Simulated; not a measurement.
# Au4Sb8, r2SCAN: a self-consistent calculation at fixed positions

Program: an electronic-structure code (development build), plane waves with its own PAW datasets. The cell is strained, with displaced atoms. It was generated, and needn't be a real material.

## Input

Lengths are in Å, energies in eV and positions fractional. Keys for the starting density, mixing and convergence are left out.

```yaml
crystal:
  lattice:
    - [6.632072, 0.006262, -0.016868]
    - [0.006262, 6.579606, -0.038479]
    - [-0.016868, -0.038479, 6.625819]
  atoms:
    - { symbol: Au, position: [0.970186, 0.984461, 0.019744] }
    - { symbol: Au, position: [0.503388, 0.988106, 0.512691] }
    - { symbol: Au, position: [0.503302, 0.517996, 0.97802] }
    - { symbol: Au, position: [0.996031, 0.5189, 0.48553] }
    - { symbol: Sb, position: [0.352085, 0.392686, 0.332755] }
    - { symbol: Sb, position: [0.14932, 0.629948, 0.879155] }
    - { symbol: Sb, position: [0.874709, 0.123052, 0.626016] }
    - { symbol: Sb, position: [0.652517, 0.868211, 0.116714] }
    - { symbol: Sb, position: [0.639026, 0.630857, 0.619795] }
    - { symbol: Sb, position: [0.849519, 0.378757, 0.142113] }
    - { symbol: Sb, position: [0.117289, 0.881695, 0.360612] }
    - { symbol: Sb, position: [0.389463, 0.123721, 0.883348] }
kpoints:
  mp_grid: { grid: [3, 3, 3], shift: [0.5, 0.0, 0.0] }
magnetization:
  spin_polarized: false
scf:
  occupations: { method: cold, width: 0.1705 }
  lower_state_search: "off"
hamiltonian:
  pseudopotentials: { kind: paw }
  xc: r2scan
basis:
  ecutwfc: 500
```

## Result

- Free energy: -104645.4253 eV per cell, -8720.4521 eV per atom (its zero depends on the PAW datasets)
- Energy extrapolated to zero smearing: -104645.4164 eV per cell
- Valence electrons: 196
- k-points at the start of the run: 14
- Spin: not polarised

Electrons near each atom are the smooth valence density's integral over a sphere (radii in Å: Au 1.40, Sb 1.40). The spheres may overlap, only waves up to 11 Å⁻¹ are summed, and the values aren't ionic charges.

| Atom | Electrons |
|---|---|
| Au 1 | 18.22 |
| Au 2 | 17.98 |
| Au 3 | 18.20 |
| Au 4 | 18.09 |
| Sb 5 | 13.06 |
| Sb 6 | 13.11 |
| Sb 7 | 13.08 |
| Sb 8 | 13.33 |
| Sb 9 | 13.17 |
| Sb 10 | 13.11 |
| Sb 11 | 13.19 |
| Sb 12 | 13.07 |

Long-wave Fourier components of the smooth valence density, as its integral over the cell times exp(-iG·r), in electrons:

| h k l | d, Å | Re | Im |
|---|---|---|---|
| 1 0 0 | 6.632 | 0.21 | 6.72 |
| 0 0 1 | 6.625 | 3.30 | -4.29 |
| 0 1 0 | 6.579 | -0.25 | 8.95 |
| 1 0 -1 | 4.699 | -4.33 | 8.95 |
| 0 1 -1 | 4.696 | 1.04 | -2.08 |
| 1 0 1 | 4.675 | -5.49 | -8.05 |
| 1 1 0 | 4.675 | 1.30 | 5.59 |
| 1 -1 0 | 4.667 | 2.46 | 3.52 |
| 0 1 1 | 4.641 | -1.28 | 1.49 |
| 1 1 -1 | 3.841 | 26.2 | 6.98 |
| 1 -1 1 | 3.824 | 26.9 | -2.15 |
| 1 -1 -1 | 3.807 | 30.1 | 4.44 |
| 1 1 1 | 3.799 | 30.5 | 5.73 |
| 2 0 0 | 3.316 | 39.1 | 4.43 |

This state isn't known to be the ground state.
